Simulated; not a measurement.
# CH4, PBE0: a self-consistent calculation at fixed positions

Program: an electronic-structure code (development build), plane waves with its own PAW datasets. The system is an isolated atom, molecule or cluster in a periodic box.

## Input

Lengths are in Å, energies in eV and positions fractional. Keys for the starting density, mixing and convergence are left out.

```yaml
crystal:
  lattice:
    - [10.357873, 0.0, 0.0]
    - [0.0, 10.52009, 0.0]
    - [0.0, 0.0, 10.340681]
  atoms:
    - { symbol: C, position: [0.506691689, 0.503768943, 0.491994244] }
    - { symbol: H, position: [0.574163428, 0.419270269, 0.435688149] }
    - { symbol: H, position: [0.490917477, 0.580729731, 0.426544538] }
    - { symbol: H, position: [0.425836572, 0.448024714, 0.51404606] }
    - { symbol: H, position: [0.547388125, 0.530974307, 0.573455462] }
kpoints:
  mp_grid: { grid: [1, 1, 1], shift: [0, 0, 0] }
magnetization:
  spin_polarized: false
scf:
  occupations: { method: fermi_dirac }
hamiltonian:
  pseudopotentials: { kind: paw }
  xc: pbe0
basis:
  ecutwfc: 420
```

## Result

- Free energy: -315.2637 eV per cell, -63.0527 eV per atom (its zero depends on the PAW datasets)
- Valence electrons: 8
- k-points at the start of the run: 1
- Spin: not polarised

Electrons near each atom are the smooth valence density's integral over a sphere (radii in Å: C 1.06, H 0.66). The spheres may overlap, only waves up to 11 Å⁻¹ are summed, and the values aren't ionic charges.

| Atom | Electrons |
|---|---|
| C 1 | 4.62 |
| H 2 | 0.69 |
| H 3 | 0.90 |
| H 4 | 0.93 |
| H 5 | 1.02 |

Long-wave Fourier components of the smooth valence density, as its integral over the cell times exp(-iG·r), in electrons:

| h k l | d, Å | Re | Im |
|---|---|---|---|
| 0 1 0 | 10.520 | -7.39 | -0.03 |
| 1 0 0 | 10.358 | -7.42 | 0.40 |
| 0 0 1 | 10.341 | -7.41 | -0.49 |
| 1 1 0 | 7.381 | 6.92 | -0.38 |
| 1 -1 0 | 7.381 | 6.83 | -0.32 |
| 0 1 1 | 7.375 | 6.83 | 0.45 |
| 0 1 -1 | 7.375 | 6.88 | -0.34 |
| 1 0 1 | 7.318 | 6.94 | 0.13 |
| 1 0 -1 | 7.318 | 6.81 | -0.79 |
| 1 1 1 | 6.008 | -6.44 | -0.18 |
| 1 1 -1 | 6.008 | -6.37 | 0.77 |
| 1 -1 1 | 6.008 | -6.40 | 0.02 |
| 1 -1 -1 | 6.008 | -6.28 | 0.55 |
| 0 2 0 | 5.260 | 5.85 | 0.04 |

This state isn't known to be the ground state.
